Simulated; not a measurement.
# Yb2S6La2, r2SCAN: a self-consistent calculation at fixed positions

Program: an electronic-structure code (development build), plane waves with its own PAW datasets. The cell is disordered. It was generated, and needn't be a real material.

## Input

Lengths are in Å, energies in eV and positions fractional. Keys for the starting density, mixing and convergence are left out.

```yaml
crystal:
  lattice:
    - [6.128937, -0.293309, -0.146537]
    - [0.544138, 6.909402, 0.093321]
    - [0.82535, 0.246917, 5.771521]
  atoms:
    - { symbol: Yb, position: [0.618604, 0.78328, 0.136258] }
    - { symbol: Yb, position: [0.179838, 0.443223, 0.229697] }
    - { symbol: S, position: [0.345714, 0.105056, 0.995576] }
    - { symbol: S, position: [0.641511, 0.926518, 0.658927] }
    - { symbol: S, position: [0.502914, 0.565472, 0.565311] }
    - { symbol: S, position: [0.390561, 0.079344, 0.418014] }
    - { symbol: S, position: [0.81822, 0.136724, 0.361684] }
    - { symbol: S, position: [0.237481, 0.33206, 0.705405] }
    - { symbol: La, position: [0.118265, 0.79829, 0.774732] }
    - { symbol: La, position: [0.760762, 0.332885, 0.896686] }
kpoints:
  mp_grid: { grid: [3, 3, 3], shift: [0.0, 0.0, 0.5] }
magnetization:
  spin_polarized: false
scf:
  occupations: { method: fermi_dirac, width: 0.0105 }
  lower_state_search: standard
hamiltonian:
  pseudopotentials: { kind: paw }
  xc: r2scan
basis:
  ecutwfc: 500
```

## Result

- Free energy: -45582.1235 eV per cell, -4558.2124 eV per atom (its zero depends on the PAW datasets)
- Energy extrapolated to zero smearing: -45582.1220 eV per cell
- Valence electrons: 106
- k-points at the start of the run: 14
- Spin: not polarised

Electrons near each atom are the smooth valence density's integral over a sphere (radii in Å: Yb 1.40, S 1.32, La 1.40). The spheres may overlap, only waves up to 11 Å⁻¹ are summed, and the values aren't ionic charges.

| Atom | Electrons |
|---|---|
| Yb 1 | 22.02 |
| Yb 2 | 22.00 |
| S 3 | 5.38 |
| S 4 | 5.35 |
| S 5 | 5.31 |
| S 6 | 5.31 |
| S 7 | 5.27 |
| S 8 | 5.38 |
| La 9 | 8.14 |
| La 10 | 8.15 |

Long-wave Fourier components of the smooth valence density, as its integral over the cell times exp(-iG·r), in electrons:

| h k l | d, Å | Re | Im |
|---|---|---|---|
| 0 1 0 | 6.914 | -8.37 | 4.87 |
| 1 0 0 | 6.095 | -12.2 | -5.87 |
| 0 0 1 | 5.785 | 13.3 | -19.7 |
| 1 1 0 | 4.625 | -27.0 | 2.69 |
| 0 1 1 | 4.582 | 1.05 | 19.0 |
| 1 -1 0 | 4.521 | 3.00 | 31.6 |
| 1 0 1 | 4.457 | -7.01 | 10.9 |
| 0 1 -1 | 4.304 | -4.42 | -2.88 |
| 1 0 -1 | 3.976 | 1.22 | 2.56 |
| 1 1 1 | 3.864 | -8.26 | 18.3 |
| 1 -1 1 | 3.639 | 31.9 | -1.82 |
| 1 -1 -1 | 3.490 | -30.0 | 9.24 |
| 0 2 0 | 3.457 | -4.78 | 19.7 |
| 1 1 -1 | 3.405 | -12.3 | -32.4 |

This state isn't known to be the ground state.
